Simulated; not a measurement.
# Ru2Si2Ho, PBE: a self-consistent calculation at fixed positions

Program: an electronic-structure code (development build), plane waves with its own PAW datasets. The cell is a known structure type with other elements put in, then strained and with its atoms displaced. It was generated, and needn't be a real material.

## Input

Lengths are in Å, energies in eV and positions fractional. Keys for the starting density, mixing and convergence are left out.

```yaml
crystal:
  lattice:
    - [-0.038238, 4.249269, 0.087716]
    - [4.052152, -0.038238, 0.019164]
    - [1.984687, 2.003583, -4.637443]
  atoms:
    - { symbol: Ru, position: [0.748201, 0.245593, 0.517177] }
    - { symbol: Ru, position: [0.273543, 0.797223, 0.487354] }
    - { symbol: Si, position: [0.384168, 0.414806, 0.247746] }
    - { symbol: Si, position: [0.646744, 0.533547, 0.766958] }
    - { symbol: Ho, position: [0.04469, 0.033831, 0.983404] }
kpoints:
  mp_grid: { grid: [5, 5, 4], shift: [0.5, 0.5, 0.5] }
magnetization:
  spin_polarized: false
scf:
  occupations: { method: fermi_dirac }
  lower_state_search: "off"
hamiltonian:
  pseudopotentials: { kind: paw }
  xc: pbe
basis:
  ecutwfc: 420
```

## Result

- Free energy: -24348.4488 eV per cell, -4869.6898 eV per atom (its zero depends on the PAW datasets)
- Energy extrapolated to zero smearing: -24348.0811 eV per cell
- Valence electrons: 61
- k-points at the start of the run: 50
- Spin: not polarised

Electrons near each atom are the smooth valence density's integral over a sphere (radii in Å: Ru 1.40, Si 1.40, Ho 1.40). The spheres may overlap, only waves up to 11 Å⁻¹ are summed, and the values aren't ionic charges.

| Atom | Electrons |
|---|---|
| Ru 1 | 15.58 |
| Ru 2 | 15.43 |
| Si 3 | 4.05 |
| Si 4 | 4.34 |
| Ho 5 | 19.02 |

Long-wave Fourier components of the smooth valence density, as its integral over the cell times exp(-iG·r), in electrons:

| h k l | d, Å | Re | Im |
|---|---|---|---|
| 0 0 1 | 4.688 | -8.44 | 2.15 |
| 1 0 0 | 3.931 | 10.7 | -4.02 |
| 1 0 1 | 3.807 | 12.2 | -2.33 |
| 0 1 0 | 3.733 | 15.5 | -4.34 |
| 0 1 1 | 3.705 | 12.4 | -1.62 |
| 1 -1 0 | 2.959 | -3.80 | -2.75 |
| 1 1 1 | 2.904 | -3.99 | -0.94 |
| 1 0 -1 | 2.570 | 14.9 | -4.74 |
| 1 -1 -1 | 2.528 | 27.4 | -0.56 |
| 1 1 0 | 2.510 | 26.0 | -8.70 |
| 0 1 -1 | 2.487 | 7.46 | -3.06 |
| 1 -1 1 | 2.477 | 27.6 | 1.09 |
| 1 0 2 | 2.467 | 13.9 | -1.11 |
| 0 1 2 | 2.462 | 12.1 | 0.12 |

This state isn't known to be the ground state.
